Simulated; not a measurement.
# Nb4Se4C2, PBE: a self-consistent calculation at fixed positions

Program: an electronic-structure code (development build), plane waves with its own PAW datasets. The cell is disordered. It was generated, and needn't be a real material.

## Input

Lengths are in Å, energies in eV and positions fractional. Keys for the starting density, mixing and convergence are left out.

```yaml
crystal:
  lattice:
    - [6.057304, -0.517668, 0.035006]
    - [-0.120133, 4.850771, -0.121438]
    - [1.71297, 0.471779, 6.11878]
  atoms:
    - { symbol: Nb, position: [0.446708, 0.164948, 0.913619] }
    - { symbol: Nb, position: [0.892134, 0.157961, 0.043144] }
    - { symbol: Nb, position: [0.29497, 0.98092, 0.52433] }
    - { symbol: Nb, position: [0.846366, 0.614886, 0.728032] }
    - { symbol: Se, position: [0.34964, 0.469458, 0.272451] }
    - { symbol: Se, position: [0.219186, 0.637343, 0.900324] }
    - { symbol: Se, position: [0.75821, 0.048156, 0.487721] }
    - { symbol: Se, position: [0.030831, 0.745378, 0.278174] }
    - { symbol: C, position: [0.605755, 0.4394, 0.487564] }
    - { symbol: C, position: [0.69348, 0.697295, 0.216994] }
kpoints:
  mp_grid: { grid: [3, 4, 3], shift: [0.5, 0.5, 0.0] }
magnetization:
  spin_polarized: false
scf:
  occupations: { method: fermi_dirac }
  lower_state_search: "off"
hamiltonian:
  pseudopotentials: { kind: paw }
  xc: pbe
basis:
  ecutwfc: 420
```

## Result

- Free energy: -40576.4455 eV per cell, -4057.6445 eV per atom (its zero depends on the PAW datasets)
- Energy extrapolated to zero smearing: -40576.2965 eV per cell
- Valence electrons: 124
- k-points at the start of the run: 18
- Spin: not polarised

Electrons near each atom are the smooth valence density's integral over a sphere (radii in Å: Nb 1.40, Se 1.40, C 1.06). The spheres may overlap, only waves up to 11 Å⁻¹ are summed, and the values aren't ionic charges.

| Atom | Electrons |
|---|---|
| Nb 1 | 11.14 |
| Nb 2 | 11.12 |
| Nb 3 | 11.16 |
| Nb 4 | 11.16 |
| Se 5 | 15.19 |
| Se 6 | 15.22 |
| Se 7 | 15.22 |
| Se 8 | 15.41 |
| C 9 | 3.41 |
| C 10 | 3.44 |

Long-wave Fourier components of the smooth valence density, as its integral over the cell times exp(-iG·r), in electrons:

| h k l | d, Å | Re | Im |
|---|---|---|---|
| 0 0 1 | 6.122 | -2.39 | -9.43 |
| 1 0 0 | 5.812 | 6.50 | -6.91 |
| 1 0 1 | 4.945 | -0.88 | -16.3 |
| 0 1 0 | 4.811 | -0.82 | 9.91 |
| 1 -1 0 | 3.959 | -8.25 | -4.29 |
| 0 1 1 | 3.930 | -10.7 | -0.18 |
| 1 0 -1 | 3.735 | 7.46 | -7.83 |
| 0 1 -1 | 3.650 | -15.9 | -7.29 |
| 1 -1 1 | 3.530 | 2.88 | -9.01 |
| 1 1 0 | 3.495 | 11.5 | 33.4 |
| 1 1 1 | 3.371 | 17.6 | -10.3 |
| 1 -1 -1 | 3.151 | -13.7 | 18.6 |
| 1 0 2 | 3.078 | 8.36 | 3.57 |
| 0 0 2 | 3.061 | 2.67 | 16.9 |

This state isn't known to be the ground state.
